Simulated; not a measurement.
# Si8Li4Ca4, PBE: a self-consistent calculation at fixed positions

Program: an electronic-structure code (development build), plane waves with its own PAW datasets. The cell is strained, with displaced atoms. It was generated, and needn't be a real material.

## Input

Lengths are in Å, energies in eV and positions fractional. Keys for the starting density, mixing and convergence are left out.

```yaml
crystal:
  lattice:
    - [8.167725, -0.088851, 0.08257]
    - [-0.04231, 3.719841, -0.038541]
    - [0.110611, -0.108422, 10.532991]
  atoms:
    - { symbol: Si, position: [0.25782, 0.320981, 0.418232] }
    - { symbol: Si, position: [0.288659, 0.737234, 0.949719] }
    - { symbol: Si, position: [0.729906, 0.240176, 0.034312] }
    - { symbol: Si, position: [0.796483, 0.737906, 0.579366] }
    - { symbol: Li, position: [0.019099, 0.204109, 0.612791] }
    - { symbol: Li, position: [0.474378, 0.769241, 0.123894] }
    - { symbol: Li, position: [0.490598, 0.243882, 0.86707] }
    - { symbol: Li, position: [0.985074, 0.80146, 0.384837] }
    - { symbol: Si, position: [0.648135, 0.254033, 0.68814] }
    - { symbol: Si, position: [0.825119, 0.761283, 0.159699] }
    - { symbol: Si, position: [0.206546, 0.26368, 0.827189] }
    - { symbol: Si, position: [0.331939, 0.773527, 0.326426] }
    - { symbol: Ca, position: [0.131739, 0.215993, 0.147556] }
    - { symbol: Ca, position: [0.378861, 0.819791, 0.641017] }
    - { symbol: Ca, position: [0.643527, 0.234356, 0.335141] }
    - { symbol: Ca, position: [0.855516, 0.712351, 0.869712] }
kpoints:
  mp_grid: { grid: [3, 5, 2], shift: [0.0, 0.0, 0.0] }
magnetization:
  spin_polarized: false
scf:
  occupations: { method: fermi_dirac, width: 0.0824 }
  lower_state_search: "off"
hamiltonian:
  pseudopotentials: { kind: paw }
  xc: pbe
basis:
  ecutwfc: 420
```

## Result

- Free energy: -13176.4297 eV per cell, -823.5269 eV per atom (its zero depends on the PAW datasets)
- Energy extrapolated to zero smearing: -13176.3775 eV per cell
- Valence electrons: 84
- k-points at the start of the run: 16
- Spin: not polarised

Electrons near each atom are the smooth valence density's integral over a sphere (radii in Å: Si 1.40, Li 1.40, Ca 1.40). The spheres may overlap, only waves up to 11 Å⁻¹ are summed, and the values aren't ionic charges.

| Atom | Electrons |
|---|---|
| Si 1 | 3.65 |
| Si 2 | 3.41 |
| Si 3 | 3.38 |
| Si 4 | 3.24 |
| Li 5 | 2.72 |
| Li 6 | 2.92 |
| Li 7 | 3.18 |
| Li 8 | 2.71 |
| Si 9 | 3.33 |
| Si 10 | 3.38 |
| Si 11 | 3.41 |
| Si 12 | 3.71 |
| Ca 13 | 8.48 |
| Ca 14 | 8.52 |
| Ca 15 | 8.45 |
| Ca 16 | 8.55 |

Long-wave Fourier components of the smooth valence density, as its integral over the cell times exp(-iG·r), in electrons:

| h k l | d, Å | Re | Im |
|---|---|---|---|
| 0 0 1 | 10.530 | 2.24 | -0.74 |
| 1 0 0 | 8.165 | -2.19 | 0.12 |
| 1 0 1 | 6.517 | 6.47 | -0.22 |
| 1 0 -1 | 6.390 | 7.45 | 3.04 |
| 0 0 2 | 5.265 | -6.31 | 0.05 |
| 1 0 2 | 4.466 | -5.99 | -0.45 |
| 1 0 -2 | 4.385 | 11.8 | 0.18 |
| 2 0 0 | 4.082 | -7.21 | 3.11 |
| 2 0 1 | 3.833 | -17.8 | 0.85 |
| 2 0 -1 | 3.781 | 13.4 | -1.02 |
| 0 1 0 | 3.719 | 4.15 | -0.47 |
| 0 1 -1 | 3.529 | 7.83 | 1.03 |
| 0 0 3 | 3.510 | 2.19 | 3.87 |
| 0 1 1 | 3.484 | -12.3 | -1.02 |

This state isn't known to be the ground state.
